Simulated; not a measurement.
# Si2ThOs2, LDA: a self-consistent calculation at fixed positions

Program: an electronic-structure code (development build), plane waves with its own PAW datasets. The cell is a known structure type with other elements put in, at an estimated volume. It was generated, and needn't be a real material.

## Input

Lengths are in Å, energies in eV and positions fractional. Keys for the starting density, mixing and convergence are left out.

```yaml
crystal:
  lattice:
    - [0.0, 4.23266199, 0.0]
    - [4.23266199, 0.0, 0.0]
    - [2.11633099, 2.11633099, -4.95443429]
  atoms:
    - { symbol: Si, position: [0.375, 0.375, 0.25] }
    - { symbol: Si, position: [0.625, 0.625, 0.75] }
    - { symbol: Th, position: [0.0, 0.0, 0.0] }
    - { symbol: Os, position: [0.75, 0.25, 0.5] }
    - { symbol: Os, position: [0.25, 0.75, 0.5] }
kpoints:
  mp_grid: { grid: [5, 5, 4], shift: [0.5, 0.5, 0.5] }
magnetization:
  spin_polarized: false
scf:
  occupations: { method: fermi_dirac }
  lower_state_search: "off"
hamiltonian:
  pseudopotentials: { kind: paw }
  xc: lda
basis:
  ecutwfc: 420
```

## Result

- Free energy: -36330.3378 eV per cell, -7266.0676 eV per atom (its zero depends on the PAW datasets)
- Energy extrapolated to zero smearing: -36330.2892 eV per cell
- Valence electrons: 52
- k-points at the start of the run: 30
- Spin: not polarised

Electrons near each atom are the smooth valence density's integral over a sphere (radii in Å: Si 1.40, Th 1.40, Os 1.40). The spheres may overlap, only waves up to 11 Å⁻¹ are summed, and the values aren't ionic charges.

| Atom | Electrons |
|---|---|
| Si 1 | 3.95 |
| Si 2 | 3.95 |
| Th 3 | 8.54 |
| Os 4 | 15.06 |
| Os 5 | 15.06 |

Long-wave Fourier components of the smooth valence density, as its integral over the cell times exp(-iG·r), in electrons:

| h k l | d, Å | Re | Im |
|---|---|---|---|
| 0 0 1 | 4.954 | -18.2 | 0.00 |
| 0 1 0 | 3.892 | 3.22 | 0.00 |
| 0 1 1 | 3.892 | 3.22 | 0.00 |
| 1 0 0 | 3.892 | 3.22 | 0.00 |
| 1 0 1 | 3.892 | 3.22 | 0.00 |
| 1 1 1 | 2.993 | -12.3 | 0.00 |
| 1 -1 0 | 2.993 | -12.3 | 0.00 |
| 0 1 2 | 2.604 | 3.66 | 0.00 |
| 0 1 -1 | 2.604 | 3.66 | 0.00 |
| 1 0 2 | 2.604 | 3.66 | 0.00 |
| 1 0 -1 | 2.604 | 3.66 | 0.00 |
| 1 1 0 | 2.562 | 17.7 | 0.00 |
| 1 1 2 | 2.562 | 17.7 | 0.00 |
| 1 -1 1 | 2.562 | 17.7 | 0.00 |

This state isn't known to be the ground state.
